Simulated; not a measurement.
# Tl4Pb2Hf2S8As2Ge2O8, a composed functional: a self-consistent calculation at fixed positions

Program: an electronic-structure code (development build), plane waves with its own PAW datasets. The cell is a stack of two films. It was generated, and needn't be a real material.

## Input

Lengths are in Å, energies in eV and positions fractional. Keys for the starting density, mixing and convergence are left out.

```yaml
crystal:
  lattice:
    - [6.672812, 0.051198, -0.131817]
    - [0.05865, 7.576839, 0.012098]
    - [-0.228215, 0.018283, 11.54055]
  atoms:
    - { symbol: Tl, position: [0.557748, 0.041317, 0.091885] }
    - { symbol: Tl, position: [0.52301, 0.538149, 0.102039] }
    - { symbol: Tl, position: [0.030254, 0.788853, 0.09577] }
    - { symbol: Tl, position: [0.067539, 0.28901, 0.0987] }
    - { symbol: Pb, position: [0.731263, 0.789878, 0.449065] }
    - { symbol: Pb, position: [0.225279, 0.532816, 0.441363] }
    - { symbol: Hf, position: [0.742255, 0.273155, 0.438883] }
    - { symbol: Hf, position: [0.237912, 0.042045, 0.441747] }
    - { symbol: S, position: [0.054594, 0.267542, 0.571169] }
    - { symbol: S, position: [0.407765, 0.268869, 0.311917] }
    - { symbol: S, position: [0.920443, 0.062927, 0.309838] }
    - { symbol: S, position: [0.55321, 0.063618, 0.574988] }
    - { symbol: S, position: [0.592831, 0.498195, 0.591869] }
    - { symbol: S, position: [0.862586, 0.480794, 0.293966] }
    - { symbol: S, position: [0.356704, 0.823394, 0.29607] }
    - { symbol: S, position: [0.098612, 0.832294, 0.588974] }
    - { symbol: As, position: [0.695859, 0.659854, 0.854421] }
    - { symbol: As, position: [0.203634, 0.28618, 0.940187] }
    - { symbol: Ge, position: [0.687947, 0.202095, 0.878516] }
    - { symbol: Ge, position: [0.200518, 0.745804, 0.927765] }
    - { symbol: O, position: [0.703329, 0.451201, 0.814258] }
    - { symbol: O, position: [0.200246, 0.946943, 0.732248] }
    - { symbol: O, position: [0.70851, 0.77836, 0.755394] }
    - { symbol: O, position: [0.203659, 0.619185, 0.793651] }
    - { symbol: O, position: [0.5111, 0.723715, 0.929823] }
    - { symbol: O, position: [0.011619, 0.229232, 0.880612] }
    - { symbol: O, position: [0.392544, 0.232688, 0.883126] }
    - { symbol: O, position: [0.881014, 0.728375, 0.927504] }
kpoints:
  mp_grid: { grid: [3, 3, 2], shift: [0.5, 0.0, 0.0] }
magnetization:
  spin_polarized: false
scf:
  occupations: { method: methfessel_paxton, width: 0.0398 }
  lower_state_search: "off"
hamiltonian:
  pseudopotentials: { kind: paw }
  xc: { exchange: b88, correlation: lda }
total_charge: 1
basis:
  ecutwfc: 420
```

## Result

- Free energy: -132579.6752 eV per cell, -4734.9884 eV per atom (its zero depends on the PAW datasets)
- Energy extrapolated to zero smearing: -132579.6751 eV per cell
- Valence electrons: 285
- k-points at the start of the run: 10
- Spin: not polarised

Electrons near each atom are the smooth valence density's integral over a sphere (radii in Å: Tl 1.40, Pb 1.40, Hf 1.40, S 1.32, As 1.40, Ge 1.40, O 0.95). The spheres may overlap, only waves up to 11 Å⁻¹ are summed, and the values aren't ionic charges.

| Atom | Electrons |
|---|---|
| Tl 1 | 11.17 |
| Tl 2 | 11.21 |
| Tl 3 | 11.44 |
| Tl 4 | 11.64 |
| Pb 5 | 11.86 |
| Pb 6 | 11.89 |
| Hf 7 | 23.95 |
| Hf 8 | 23.94 |
| S 9 | 5.33 |
| S 10 | 5.42 |
| S 11 | 5.42 |
| S 12 | 5.29 |
| S 13 | 5.10 |
| S 14 | 5.33 |
| S 15 | 5.33 |
| S 16 | 5.21 |
| As 17 | 18.93 |
| As 18 | 17.61 |
| Ge 19 | 12.73 |
| Ge 20 | 13.36 |
| O 21 | 5.83 |
| O 22 | 5.32 |
| O 23 | 6.09 |
| O 24 | 5.48 |
| O 25 | 5.94 |
| O 26 | 6.03 |
| O 27 | 6.07 |
| O 28 | 6.02 |

Long-wave Fourier components of the smooth valence density, as its integral over the cell times exp(-iG·r), in electrons:

| h k l | d, Å | Re | Im |
|---|---|---|---|
| 0 0 1 | 11.534 | 8.28 | 2.36 |
| 0 1 0 | 7.576 | 2.90 | -13.1 |
| 1 0 0 | 6.668 | -0.54 | -1.86 |
| 0 1 1 | 6.343 | -37.5 | 7.16 |
| 0 1 -1 | 6.322 | -4.09 | 28.0 |
| 1 0 -1 | 5.875 | 6.93 | -0.87 |
| 0 0 2 | 5.767 | 62.0 | 70.4 |
| 1 0 1 | 5.676 | -9.34 | -8.53 |
| 1 1 0 | 5.045 | 7.16 | -20.2 |
| 1 -1 0 | 4.968 | 0.66 | -18.9 |
| 1 1 -1 | 4.669 | -16.2 | 18.9 |
| 1 -1 -1 | 4.616 | 10.2 | 5.58 |
| 0 1 2 | 4.597 | 22.6 | -23.0 |
| 0 1 -2 | 4.581 | -4.05 | -14.0 |

This state isn't known to be the ground state.
